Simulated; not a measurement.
# AsLa, PBE: a self-consistent calculation at fixed positions

Program: an electronic-structure code (development build), plane waves with its own PAW datasets. The cell matches entry 1527913 of the Crystallography Open Database, at 1.020 times its volume per atom.

## Input

Lengths are in Å, energies in eV and positions fractional. Keys for the starting density, mixing and convergence are left out.

```yaml
crystal:
  lattice:
    - [0.0, 3.095848, 3.095848]
    - [3.095848, 0.0, 3.095848]
    - [3.095848, 3.095848, 0.0]
  atoms:
    - { symbol: As, position: [0.0, 0.0, 0.0] }
    - { symbol: La, position: [0.5, 0.5, 0.5] }
kpoints:
  mp_grid: { grid: [5, 5, 5], shift: [0.0, 0.0, 0.0] }
magnetization:
  spin_polarized: false
scf:
  occupations: { method: fermi_dirac }
  lower_state_search: "off"
hamiltonian:
  pseudopotentials: { kind: paw }
  xc: pbe
basis:
  ecutwfc: 420
```

## Result

- Free energy: -11109.3521 eV per cell, -5554.6761 eV per atom (its zero depends on the PAW datasets)
- Energy extrapolated to zero smearing: -11109.3432 eV per cell
- Valence electrons: 26
- k-points at the start of the run: 10
- Spin: not polarised

Electrons near each atom are the smooth valence density's integral over a sphere (radii in Å: As 1.40, La 1.40). The spheres may overlap, only waves up to 11 Å⁻¹ are summed, and the values aren't ionic charges.

| Atom | Electrons |
|---|---|
| As 1 | 14.17 |
| La 2 | 8.18 |

Long-wave Fourier components of the smooth valence density, as its integral over the cell times exp(-iG·r), in electrons:

| h k l | d, Å | Re | Im |
|---|---|---|---|
| 0 1 0 | 3.575 | 6.09 | 0.00 |
| 1 0 0 | 3.575 | 6.09 | 0.00 |
| 0 0 1 | 3.575 | 6.09 | 0.00 |
| 1 1 1 | 3.575 | 6.09 | 0.00 |
| 0 1 1 | 3.096 | 14.5 | 0.00 |
| 1 0 1 | 3.096 | 14.5 | 0.00 |
| 1 1 0 | 3.096 | 14.5 | 0.00 |
| 1 -1 0 | 2.189 | 9.72 | 0.00 |
| 0 1 -1 | 2.189 | 9.72 | 0.00 |
| 1 0 -1 | 2.189 | 9.72 | 0.00 |
| 1 2 1 | 2.189 | 9.72 | 0.00 |
| 2 1 1 | 2.189 | 9.72 | 0.00 |
| 1 1 2 | 2.189 | 9.72 | 0.00 |
| 1 -1 1 | 1.867 | 5.48 | 0.00 |

This state isn't known to be the ground state.
